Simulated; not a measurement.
# Sb2Cd2Pb2S4, a composed functional: a self-consistent calculation at fixed positions

Program: an electronic-structure code (development build), plane waves with its own PAW datasets. The cell is a known structure type with other elements put in, then strained and with its atoms displaced. It was generated, and needn't be a real material.

## Input

Lengths are in Å, energies in eV and positions fractional. Keys for the starting density, mixing and convergence are left out.

```yaml
crystal:
  lattice:
    - [-0.144608, 3.942888, -0.006356]
    - [6.388198, -2.209417, 0.001408]
    - [0.185364, 0.008733, -9.517161]
  atoms:
    - { symbol: Sb, position: [0.186855, 0.552976, 0.300616] }
    - { symbol: Sb, position: [0.791681, 0.486263, 0.69424] }
    - { symbol: Cd, position: [0.977004, 0.983767, 0.977032] }
    - { symbol: Cd, position: [0.016227, 0.008888, 0.50226] }
    - { symbol: Pb, position: [0.377874, 0.715972, 0.925096] }
    - { symbol: Pb, position: [0.653988, 0.248673, 0.081766] }
    - { symbol: S, position: [0.320583, 0.653265, 0.565376] }
    - { symbol: S, position: [0.610036, 0.223147, 0.427461] }
    - { symbol: S, position: [0.943125, 0.837489, 0.251892] }
    - { symbol: S, position: [0.144492, 0.191167, 0.748158] }
kpoints:
  mp_grid: { grid: [5, 3, 2], shift: [0.0, 0.5, 0.0] }
magnetization:
  spin_polarized: false
scf:
  occupations: { method: fermi_dirac }
  lower_state_search: "off"
hamiltonian:
  pseudopotentials: { kind: paw }
  xc: { exchange: { slater: 0.15, rpbe: 0.85 }, correlation: lda }
basis:
  ecutwfc: 420
```

## Result

- Free energy: -57179.9005 eV per cell, -5717.9900 eV per atom (its zero depends on the PAW datasets)
- Energy extrapolated to zero smearing: -57179.8463 eV per cell
- Valence electrons: 122
- k-points at the start of the run: 16
- Spin: not polarised

Electrons near each atom are the smooth valence density's integral over a sphere (radii in Å: Sb 1.40, Cd 1.40, Pb 1.40, S 1.32). The spheres may overlap, only waves up to 11 Å⁻¹ are summed, and the values aren't ionic charges.

| Atom | Electrons |
|---|---|
| Sb 1 | 12.98 |
| Sb 2 | 13.08 |
| Cd 3 | 19.11 |
| Cd 4 | 18.78 |
| Pb 5 | 12.16 |
| Pb 6 | 12.04 |
| S 7 | 5.50 |
| S 8 | 5.40 |
| S 9 | 5.35 |
| S 10 | 5.37 |

Long-wave Fourier components of the smooth valence density, as its integral over the cell times exp(-iG·r), in electrons:

| h k l | d, Å | Re | Im |
|---|---|---|---|
| 0 0 1 | 9.517 | 3.29 | 2.16 |
| 0 1 0 | 6.302 | 10.8 | 2.36 |
| 0 1 1 | 5.303 | 6.12 | 1.54 |
| 0 1 -1 | 5.207 | 8.21 | 3.52 |
| 0 0 2 | 4.758 | 23.1 | 3.52 |
| 1 -1 0 | 3.838 | 9.57 | 0.17 |
| 0 1 2 | 3.834 | 27.2 | 4.46 |
| 0 1 -2 | 3.762 | 53.6 | -5.85 |
| 1 0 0 | 3.679 | 26.3 | -0.24 |
| 1 -1 -1 | 3.563 | -8.24 | -4.10 |
| 1 -1 1 | 3.556 | 1.39 | 11.8 |
| 1 0 1 | 3.442 | -14.1 | 5.04 |
| 1 0 -1 | 3.421 | -2.50 | 4.62 |
| 0 0 3 | 3.172 | 14.4 | 6.94 |

This state isn't known to be the ground state.
